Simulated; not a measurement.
# YSbNi, PBE: a self-consistent calculation at fixed positions

Program: an electronic-structure code (development build), plane waves with its own PAW datasets. The cell is strained, with displaced atoms. It was generated, and needn't be a real material.

## Input

Lengths are in Å, energies in eV and positions fractional. Keys for the starting density, mixing and convergence are left out.

```yaml
crystal:
  lattice:
    - [-0.002115, 3.159753, 3.109523]
    - [3.110289, 0.031564, 3.075844]
    - [3.145803, 3.161588, -0.00395]
  atoms:
    - { symbol: "Y", position: [0.525072, 0.465967, 0.528026] }
    - { symbol: Sb, position: [0.050837, 0.024013, 0.94416] }
    - { symbol: Ni, position: [0.258108, 0.246023, 0.265905] }
kpoints:
  mp_grid: { grid: [5, 5, 5], shift: [0.5, 0.5, 0.5] }
magnetization:
  spin_polarized: false
scf:
  occupations: { method: fermi_dirac }
  lower_state_search: "off"
hamiltonian:
  pseudopotentials: { kind: paw }
  xc: pbe
basis:
  ecutwfc: 420
```

## Result

- Free energy: -16175.0870 eV per cell, -5391.6957 eV per atom (its zero depends on the PAW datasets)
- Energy extrapolated to zero smearing: -16175.0831 eV per cell
- Valence electrons: 44
- k-points at the start of the run: 63
- Spin: not polarised

Electrons near each atom are the smooth valence density's integral over a sphere (radii in Å: Y 1.40, Sb 1.40, Ni 1.38). The spheres may overlap, only waves up to 11 Å⁻¹ are summed, and the values aren't ionic charges.

| Atom | Electrons |
|---|---|
| Y 1 | 9.10 |
| Sb 2 | 13.35 |
| Ni 3 | 17.92 |

Long-wave Fourier components of the smooth valence density, as the integral over the cell of the density times exp(-iG·r), in electrons:

| h k l | d, Å | Re | Im |
|---|---|---|---|
| 0 0 1 | 3.622 | 1.84 | -10.1 |
| 1 0 0 | 3.619 | 2.65 | -17.0 |
| 1 1 1 | 3.615 | 5.67 | 14.2 |
| 0 1 0 | 3.567 | 4.21 | -17.6 |
| 1 0 1 | 3.145 | 0.69 | 0.57 |
| 0 1 1 | 3.129 | 0.66 | 3.09 |
| 1 1 0 | 3.094 | -0.29 | -3.48 |
| 1 1 2 | 2.230 | 20.8 | -2.06 |
| 2 1 1 | 2.216 | 20.4 | -5.71 |
| 1 0 -1 | 2.214 | 19.8 | -3.43 |
| 1 -1 0 | 2.206 | 20.9 | -3.19 |
| 0 1 -1 | 2.195 | 20.0 | -0.42 |
| 1 2 1 | 2.187 | 20.7 | -2.55 |
| 2 1 2 | 1.901 | 0.42 | -8.94 |

This state isn't known to be the ground state. Spin polarisation was switched off, and a magnetic state may lie much lower.
